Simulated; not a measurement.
# Sb4S4As4, PBE: a self-consistent calculation at fixed positions

Program: an electronic-structure code (development build), plane waves with its own PAW datasets. The cell is a known structure type with other elements put in, at an estimated volume, with no exact symmetry. It was generated, and needn't be a real material.

## Input

Lengths are in Å, energies in eV and positions fractional. Keys for the starting density, mixing and convergence are left out.

```yaml
crystal:
  lattice:
    - [7.5141828, -0.07833734, -0.08252285]
    - [-0.09474713, 9.01110397, -0.11837753]
    - [-0.04126142, -0.04893801, 3.72822087]
  atoms:
    - { symbol: Sb, position: [0.134836, 0.139005, 0.297338] }
    - { symbol: Sb, position: [0.858585, 0.866404, 0.721594] }
    - { symbol: Sb, position: [0.647672, 0.371615, 0.223563] }
    - { symbol: Sb, position: [0.352112, 0.648285, 0.779588] }
    - { symbol: S, position: [0.789703, 0.028517, 0.26648] }
    - { symbol: S, position: [0.20247, 0.959444, 0.75267] }
    - { symbol: S, position: [0.29831, 0.450992, 0.222172] }
    - { symbol: S, position: [0.708685, 0.531091, 0.745679] }
    - { symbol: As, position: [0.468597, 0.824483, 0.254038] }
    - { symbol: As, position: [0.515043, 0.175751, 0.748974] }
    - { symbol: As, position: [0.97402, 0.679122, 0.248989] }
    - { symbol: As, position: [0.009172, 0.319085, 0.723539] }
kpoints:
  mp_grid: { grid: [3, 2, 5], shift: [0.0, 0.0, 0.5] }
magnetization:
  spin_polarized: true
scf:
  occupations: { method: fermi_dirac }
hamiltonian:
  pseudopotentials: { kind: paw }
  xc: pbe
total_charge: -1
basis:
  ecutwfc: 420
```

## Result

- Free energy: -48953.1701 eV per cell, -4079.4308 eV per atom (its zero depends on the PAW datasets)
- Energy extrapolated to zero smearing: -48953.0417 eV per cell
- Valence electrons: 145
- k-points at the start of the run: 16
- Spin: collinear, with every site's spin moment under 0.01 μB

Electrons near each atom are the smooth valence density's integral over a sphere (radii in Å: Sb 1.40, S 1.32, As 1.40). The spheres may overlap, only waves up to 11 Å⁻¹ are summed, and the values aren't ionic charges.

| Atom | Electrons |
|---|---|
| Sb 1 | 13.24 |
| Sb 2 | 13.29 |
| Sb 3 | 13.27 |
| Sb 4 | 13.19 |
| S 5 | 5.47 |
| S 6 | 5.41 |
| S 7 | 5.34 |
| S 8 | 5.49 |
| As 9 | 14.04 |
| As 10 | 13.89 |
| As 11 | 13.95 |
| As 12 | 14.00 |

Long-wave Fourier components of the smooth valence density, as its integral over the cell times exp(-iG·r), in electrons:

| h k l | d, Å | Re | Im |
|---|---|---|---|
| 0 1 0 | 9.007 | 1.09 | 0.53 |
| 1 0 0 | 7.511 | 1.32 | 0.52 |
| 1 -1 0 | 5.830 | 1.14 | -0.99 |
| 1 1 0 | 5.709 | 3.79 | -2.47 |
| 0 2 0 | 4.504 | -22.7 | 1.81 |
| 1 -2 0 | 3.900 | 20.6 | 3.74 |
| 1 2 0 | 3.827 | -22.2 | 2.60 |
| 2 0 0 | 3.756 | 22.7 | 4.41 |
| 0 0 1 | 3.727 | -3.21 | 0.14 |
| 2 -1 0 | 3.493 | 39.2 | 2.47 |
| 0 1 -1 | 3.476 | -12.4 | 1.26 |
| 2 1 0 | 3.441 | -35.4 | -1.16 |
| 0 1 1 | 3.412 | 1.84 | 3.88 |
| 1 0 -1 | 3.369 | -6.73 | -0.17 |

This state isn't known to be the ground state.
